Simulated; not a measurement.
# SnPb4Cu2Zn, a composed functional: a self-consistent calculation at fixed positions

Program: an electronic-structure code (development build), plane waves with its own PAW datasets. The cell is a known structure type with other elements put in, then strained and with its atoms displaced. It was generated, and needn't be a real material.

## Input

Lengths are in Å, energies in eV and positions fractional. Keys for the starting density, mixing and convergence are left out.

```yaml
crystal:
  lattice:
    - [-0.087648, 5.991178, 0.023487]
    - [6.092547, -0.087648, -0.001604]
    - [3.004048, 2.928358, -6.009856]
  atoms:
    - { symbol: Sn, position: [0.522385, 0.454711, 0.010638] }
    - { symbol: Pb, position: [0.72051, 0.611705, 0.213683] }
    - { symbol: Pb, position: [0.313598, 0.901162, 0.715455] }
    - { symbol: Pb, position: [0.13935, 0.061772, 0.260427] }
    - { symbol: Pb, position: [0.913168, 0.311537, 0.744226] }
    - { symbol: Cu, position: [0.704433, 0.240274, 0.531438] }
    - { symbol: Cu, position: [0.232461, 0.776672, 0.504555] }
    - { symbol: Zn, position: [0.006131, 0.012406, 0.008876] }
kpoints:
  mp_grid: { grid: [2, 2, 2], shift: [0, 0, 0] }
magnetization:
  spin_polarized: false
scf:
  occupations: { method: fermi_dirac }
hamiltonian:
  pseudopotentials: { kind: paw }
  xc: { exchange: pbe, correlation: pbe, exx: { coeff: 0.178 } }
basis:
  ecutwfc: 420
```

## Result

The hybrid ran on the mesh above. Its free energy and density were then corrected to a 4×4×3 mesh, by adding the change that a PBE run showed between the two meshes.

- Free energy: -70214.3521 eV per cell, -8776.7940 eV per atom (its zero depends on the PAW datasets)
- Valence electrons: 120
- k-points at the start of the run: 8
- Spin: not polarised

Electrons near each atom are the smooth valence density's integral over a sphere (radii in Å: Sn 1.40, Pb 1.40, Cu 1.40, Zn 1.40). The spheres may overlap, only waves up to 11 Å⁻¹ are summed, and the values aren't ionic charges.

| Atom | Electrons |
|---|---|
| Sn 1 | 12.34 |
| Pb 2 | 12.19 |
| Pb 3 | 12.29 |
| Pb 4 | 12.35 |
| Pb 5 | 12.22 |
| Cu 6 | 18.57 |
| Cu 7 | 19.08 |
| Zn 8 | 11.84 |

Long-wave Fourier components of the smooth valence density, as its integral over the cell times exp(-iG·r), in electrons:

| h k l | d, Å | Re | Im |
|---|---|---|---|
| 0 0 1 | 6.021 | -13.3 | 2.63 |
| 0 1 1 | 5.436 | 0.59 | -0.20 |
| 0 1 0 | 5.434 | 10.1 | -5.15 |
| 1 0 0 | 5.379 | 6.51 | -1.47 |
| 1 0 1 | 5.346 | 5.41 | 6.54 |
| 1 -1 0 | 4.334 | -12.6 | -22.5 |
| 1 1 1 | 4.210 | -13.1 | 4.63 |
| 1 -1 -1 | 3.527 | 59.8 | 37.0 |
| 1 -1 1 | 3.507 | 40.6 | -28.5 |
| 1 1 0 | 3.459 | 49.5 | -27.6 |
| 1 1 2 | 3.442 | 40.5 | 27.2 |
| 0 1 2 | 3.352 | -2.25 | 0.26 |
| 0 1 -1 | 3.351 | -13.7 | -4.92 |
| 1 0 -1 | 3.346 | 0.03 | 6.05 |

This state isn't known to be the ground state.
